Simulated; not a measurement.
# Se4Sb2Tl2, LDA: a self-consistent calculation at fixed positions

Program: an electronic-structure code (development build), plane waves with its own PAW datasets. The cell is disordered. It was generated, and needn't be a real material.

## Input

Lengths are in Å, energies in eV and positions fractional. Keys for the starting density, mixing and convergence are left out.

```yaml
crystal:
  lattice:
    - [6.88674, -0.726764, 0.125139]
    - [-0.497208, 5.124017, -0.220875]
    - [-0.223078, -0.181649, 6.689362]
  atoms:
    - { symbol: Se, position: [0.170448, 0.681446, 0.657488] }
    - { symbol: Se, position: [0.773369, 0.688106, 0.78176] }
    - { symbol: Se, position: [0.129571, 0.162607, 0.44162] }
    - { symbol: Se, position: [0.249618, 0.043077, 0.024887] }
    - { symbol: Sb, position: [0.505118, 0.575975, 0.383791] }
    - { symbol: Sb, position: [0.684517, 0.052203, 0.129997] }
    - { symbol: Tl, position: [0.545337, 0.118817, 0.674186] }
    - { symbol: Tl, position: [0.957537, 0.615601, 0.235215] }
kpoints:
  mp_grid: { grid: [3, 4, 3], shift: [0.0, 0.0, 0.5] }
magnetization:
  spin_polarized: false
scf:
  occupations: { method: fermi_dirac, width: 0.025 }
  lower_state_search: "off"
hamiltonian:
  pseudopotentials: { kind: paw }
  xc: lda
basis:
  ecutwfc: 420
```

## Result

- Free energy: -56495.9616 eV per cell, -7061.9952 eV per atom (its zero depends on the PAW datasets)
- Energy extrapolated to zero smearing: -56495.9560 eV per cell
- Valence electrons: 120
- k-points at the start of the run: 19
- Spin: not polarised

Electrons near each atom are the smooth valence density's integral over a sphere (radii in Å: Se 1.40, Sb 1.40, Tl 1.40). The spheres may overlap, only waves up to 11 Å⁻¹ are summed, and the values aren't ionic charges.

| Atom | Electrons |
|---|---|
| Se 1 | 14.70 |
| Se 2 | 14.76 |
| Se 3 | 14.74 |
| Se 4 | 14.71 |
| Sb 5 | 12.91 |
| Sb 6 | 12.90 |
| Tl 7 | 11.27 |
| Tl 8 | 11.25 |

Long-wave Fourier components of the smooth valence density, as its integral over the cell times exp(-iG·r), in electrons:

| h k l | d, Å | Re | Im |
|---|---|---|---|
| 1 0 0 | 6.782 | 0.87 | -5.05 |
| 0 0 1 | 6.678 | -9.18 | -0.46 |
| 0 1 0 | 5.035 | 10.0 | 11.2 |
| 1 0 -1 | 4.822 | -0.42 | 13.6 |
| 1 0 1 | 4.697 | -1.69 | 8.41 |
| 1 -1 0 | 4.502 | 3.63 | -16.5 |
| 0 1 -1 | 4.164 | 32.1 | 2.01 |
| 0 1 1 | 3.891 | 4.59 | -2.14 |
| 1 -1 1 | 3.815 | 2.88 | -19.9 |
| 1 1 0 | 3.700 | -14.7 | -0.64 |
| 1 -1 -1 | 3.657 | -18.2 | -3.93 |
| 2 0 0 | 3.391 | -13.5 | -26.0 |
| 0 0 2 | 3.339 | -7.15 | -9.57 |
| 1 1 -1 | 3.331 | -2.39 | 6.32 |

This state isn't known to be the ground state.
